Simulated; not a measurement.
# Ba4Si4N8, a composed functional: a self-consistent calculation at fixed positions

Program: an electronic-structure code (development build), plane waves with its own PAW datasets. The cell is strained, with displaced atoms. It was generated, and needn't be a real material.

## Input

Lengths are in Å, energies in eV and positions fractional. Keys for the starting density, mixing and convergence are left out.

```yaml
crystal:
  lattice:
    - [5.400843, 0.036735, -0.034006]
    - [2.663191, -5.690165, 0.030625]
    - [0.046022, 0.0636, -7.530749]
  atoms:
    - { symbol: Ba, position: [0.295009, 0.363522, 0.943666] }
    - { symbol: Ba, position: [0.155155, 0.664478, 0.434084] }
    - { symbol: Ba, position: [0.643871, 0.674872, 0.070527] }
    - { symbol: Ba, position: [0.795631, 0.344343, 0.571005] }
    - { symbol: Si, position: [0.04363, 0.897432, 0.87867] }
    - { symbol: Si, position: [0.466663, 0.092055, 0.384183] }
    - { symbol: Si, position: [0.939807, 0.099733, 0.141529] }
    - { symbol: Si, position: [0.580533, 0.896204, 0.620187] }
    - { symbol: "N", position: [0.399329, 0.196239, 0.590498] }
    - { symbol: "N", position: [0.094418, 0.789999, 0.085323] }
    - { symbol: "N", position: [0.621895, 0.800339, 0.438785] }
    - { symbol: "N", position: [0.905141, 0.172587, 0.91323] }
    - { symbol: "N", position: [0.310116, 0.840349, 0.752492] }
    - { symbol: "N", position: [0.131437, 0.208305, 0.243878] }
    - { symbol: "N", position: [0.667265, 0.183899, 0.253952] }
    - { symbol: "N", position: [0.89129, 0.764056, 0.761445] }
kpoints:
  mp_grid: { grid: [4, 3, 3], shift: [0.0, 0.5, 0.0] }
magnetization:
  spin_polarized: false
scf:
  occupations: { method: gaussian, width: 0.0153 }
  lower_state_search: "off"
hamiltonian:
  pseudopotentials: { kind: paw }
  xc: { exchange: { pbe: 0.2, b88: 0.8 }, correlation: pbesol }
basis:
  ecutwfc: 420
```

## Result

- Free energy: -29577.2772 eV per cell, -1848.5798 eV per atom (its zero depends on the PAW datasets)
- Energy extrapolated to zero smearing: -29577.2772 eV per cell
- Valence electrons: 96
- k-points at the start of the run: 19
- Spin: not polarised

Electrons near each atom are the smooth valence density's integral over a sphere (radii in Å: Ba 1.40, Si 1.40, N 1.02). The spheres may overlap, only waves up to 11 Å⁻¹ are summed, and the values aren't ionic charges.

| Atom | Electrons |
|---|---|
| Ba 1 | 7.47 |
| Ba 2 | 7.47 |
| Ba 3 | 7.45 |
| Ba 4 | 7.46 |
| Si 5 | 7.25 |
| Si 6 | 5.89 |
| Si 7 | 6.46 |
| Si 8 | 6.35 |
| N 9 | 5.23 |
| N 10 | 5.21 |
| N 11 | 5.45 |
| N 12 | 5.26 |
| N 13 | 5.10 |
| N 14 | 5.06 |
| N 15 | 5.28 |
| N 16 | 5.12 |

Long-wave Fourier components of the smooth valence density, as the integral over the cell of the density times exp(-iG·r), in electrons:

| h k l | d, Å | Re | Im |
|---|---|---|---|
| 0 0 1 | 7.529 | 0.12 | 0.28 |
| 0 1 0 | 5.707 | 5.58 | 1.61 |
| 1 0 0 | 4.907 | 3.09 | 0.24 |
| 1 1 0 | 4.857 | 0.67 | 2.40 |
| 0 1 -1 | 4.585 | 3.73 | 0.64 |
| 0 1 1 | 4.512 | -4.27 | 0.72 |
| 1 0 1 | 4.146 | 10.3 | -2.10 |
| 1 1 1 | 4.089 | 7.52 | -0.53 |
| 1 0 -1 | 4.077 | 7.22 | -3.22 |
| 1 1 -1 | 4.074 | 7.19 | -0.38 |
| 0 0 2 | 3.765 | 5.25 | -0.99 |
| 0 1 -2 | 3.167 | -7.11 | 1.21 |
| 1 -1 0 | 3.130 | -0.69 | -0.79 |
| 0 1 2 | 3.119 | -8.22 | 2.28 |

This state isn't known to be the ground state.
